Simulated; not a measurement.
# Sm2Cs2Se6Zn2, PBE: a self-consistent calculation at fixed positions

Program: an electronic-structure code (development build), plane waves with its own PAW datasets. The cell is strained, with displaced atoms. It was generated, and needn't be a real material.

## Input

Lengths are in Å, energies in eV and positions fractional. Keys for the starting density, mixing and convergence are left out.

```yaml
crystal:
  lattice:
    - [4.097996, 0.147366, 0.08382]
    - [1.772207, -7.423906, 0.283478]
    - [-0.221909, 0.340493, -11.200392]
  atoms:
    - { symbol: Sm, position: [0.01615, 0.007489, 0.991834] }
    - { symbol: Sm, position: [0.994392, 0.004182, 0.499579] }
    - { symbol: Cs, position: [0.748207, 0.524301, 0.75415] }
    - { symbol: Cs, position: [0.254865, 0.482045, 0.254455] }
    - { symbol: Se, position: [0.379706, 0.246112, 0.938849] }
    - { symbol: Se, position: [0.616915, 0.758874, 0.433695] }
    - { symbol: Se, position: [0.622738, 0.758928, 0.058295] }
    - { symbol: Se, position: [0.378857, 0.241893, 0.564041] }
    - { symbol: Se, position: [0.042515, 0.889034, 0.743423] }
    - { symbol: Se, position: [0.934567, 0.102841, 0.249936] }
    - { symbol: Zn, position: [0.450403, 0.076764, 0.753137] }
    - { symbol: Zn, position: [0.529354, 0.925978, 0.250408] }
kpoints:
  mp_grid: { grid: [5, 3, 2], shift: [0.5, 0.0, 0.5] }
magnetization:
  spin_polarized: false
scf:
  occupations: { method: fermi_dirac }
  lower_state_search: "off"
hamiltonian:
  pseudopotentials: { kind: paw }
  xc: pbe
basis:
  ecutwfc: 420
```

## Result

- Free energy: -67289.7254 eV per cell, -5607.4771 eV per atom (its zero depends on the PAW datasets)
- Energy extrapolated to zero smearing: -67288.9289 eV per cell
- Valence electrons: 170
- k-points at the start of the run: 15
- Spin: not polarised

Electrons near each atom are the smooth valence density's integral over a sphere (radii in Å: Sm 1.40, Cs 1.40, Se 1.40, Zn 1.40). The spheres may overlap, only waves up to 11 Å⁻¹ are summed, and the values aren't ionic charges.

| Atom | Electrons |
|---|---|
| Sm 1 | 13.72 |
| Sm 2 | 13.77 |
| Cs 3 | 6.72 |
| Cs 4 | 6.71 |
| Se 5 | 15.16 |
| Se 6 | 15.13 |
| Se 7 | 15.09 |
| Se 8 | 15.13 |
| Se 9 | 15.19 |
| Se 10 | 15.19 |
| Zn 11 | 11.42 |
| Zn 12 | 11.45 |

Long-wave Fourier components of the smooth valence density, as the integral over the cell of the density times exp(-iG·r), in electrons:

| h k l | d, Å | Re | Im |
|---|---|---|---|
| 0 0 1 | 11.176 | -0.06 | 0.76 |
| 0 1 0 | 7.471 | 59.7 | -0.31 |
| 0 1 -1 | 6.406 | -13.0 | -0.47 |
| 0 1 1 | 6.033 | 11.6 | -0.61 |
| 0 0 2 | 5.588 | 4.03 | 2.01 |
| 0 1 -2 | 4.621 | -2.41 | -1.39 |
| 0 1 2 | 4.342 | -3.75 | -1.29 |
| 1 0 0 | 4.019 | -10.2 | -0.27 |
| 1 1 0 | 3.869 | -10.8 | 0.06 |
| 1 0 -1 | 3.813 | -18.0 | -2.15 |
| 1 0 1 | 3.752 | 16.5 | 0.81 |
| 0 2 0 | 3.736 | -3.84 | -0.87 |
| 0 0 3 | 3.725 | 3.30 | 1.76 |
| 1 1 -1 | 3.724 | 15.7 | -0.84 |

This state isn't known to be the ground state. Spin polarisation was switched off, and a magnetic state may lie much lower.
